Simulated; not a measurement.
# O4Ca2Pt2Cl2, LC-ωPBE: a self-consistent calculation at fixed positions

Program: an electronic-structure code (development build), plane waves with its own PAW datasets. The cell is a known structure type with other elements put in, at an estimated volume. It was generated, and needn't be a real material.

## Input

Lengths are in Å, energies in eV and positions fractional. Keys for the starting density, mixing and convergence are left out.

```yaml
crystal:
  lattice:
    - [0.0, 3.884335, 0.0]
    - [5.073075, -1.942167, 0.0]
    - [2.068205, 0.0, -8.594872]
  atoms:
    - { symbol: O, position: [0.6815, 0.363, 0.9461] }
    - { symbol: O, position: [0.3185, 0.637, 0.0539] }
    - { symbol: Ca, position: [0.6079, 0.2158, 0.7065] }
    - { symbol: Ca, position: [0.3921, 0.7842, 0.2935] }
    - { symbol: Pt, position: [0.1372, 0.2744, 0.9999] }
    - { symbol: Pt, position: [0.8628, 0.7256, 0.0001] }
    - { symbol: Cl, position: [0.3354, 0.6708, 0.6245] }
    - { symbol: Cl, position: [0.6646, 0.3292, 0.3755] }
    - { symbol: O, position: [0.0253, 0.0506, 0.8367] }
    - { symbol: O, position: [0.9747, 0.9494, 0.1633] }
kpoints:
  mp_grid: { grid: [3, 2, 1], shift: [0, 0, 0] }
magnetization:
  spin_polarized: false
scf:
  occupations: { method: fermi_dirac }
hamiltonian:
  pseudopotentials: { kind: paw }
  xc: lc_wpbe
basis:
  ecutwfc: 420
```

## Result

The hybrid ran on the mesh above. Its free energy and density were then corrected to a 5×4×2 mesh, by adding the change that a PBE run showed between the two meshes.

- Free energy: -33098.6200 eV per cell, -3309.8620 eV per atom (its zero depends on the PAW datasets)
- Valence electrons: 94
- k-points at the start of the run: 4
- Spin: not polarised

Electrons near each atom are the smooth valence density's integral over a sphere (radii in Å: O 0.95, Ca 1.40, Pt 1.40, Cl 1.28). The spheres may overlap, only waves up to 11 Å⁻¹ are summed, and the values aren't ionic charges.

| Atom | Electrons |
|---|---|
| O 1 | 5.78 |
| O 2 | 5.78 |
| Ca 3 | 8.42 |
| Ca 4 | 8.42 |
| Pt 5 | 17.48 |
| Pt 6 | 17.48 |
| Cl 7 | 6.27 |
| Cl 8 | 6.27 |
| O 9 | 5.79 |
| O 10 | 5.79 |

Long-wave Fourier components of the smooth valence density, as its integral over the cell times exp(-iG·r), in electrons:

| h k l | d, Å | Re | Im |
|---|---|---|---|
| 0 0 1 | 8.595 | 36.4 | 0.00 |
| 0 1 0 | 4.932 | -3.20 | 0.00 |
| 0 1 1 | 4.789 | 10.1 | 0.00 |
| 0 0 2 | 4.297 | 18.3 | 0.00 |
| 0 1 -1 | 3.902 | -14.7 | 0.00 |
| 0 1 2 | 3.697 | -6.68 | 0.00 |
| 1 0 0 | 3.614 | 7.35 | 0.00 |
| 1 -1 0 | 3.614 | 7.34 | 0.00 |
| 1 -1 -1 | 3.439 | 18.4 | 0.00 |
| 1 0 1 | 3.439 | 18.4 | 0.00 |
| 1 0 -1 | 3.234 | 25.4 | 0.00 |
| 1 -1 1 | 3.234 | 25.4 | 0.00 |
| 0 1 -2 | 2.919 | -20.9 | 0.00 |
| 1 0 2 | 2.891 | 7.75 | 0.00 |

This state isn't known to be the ground state.
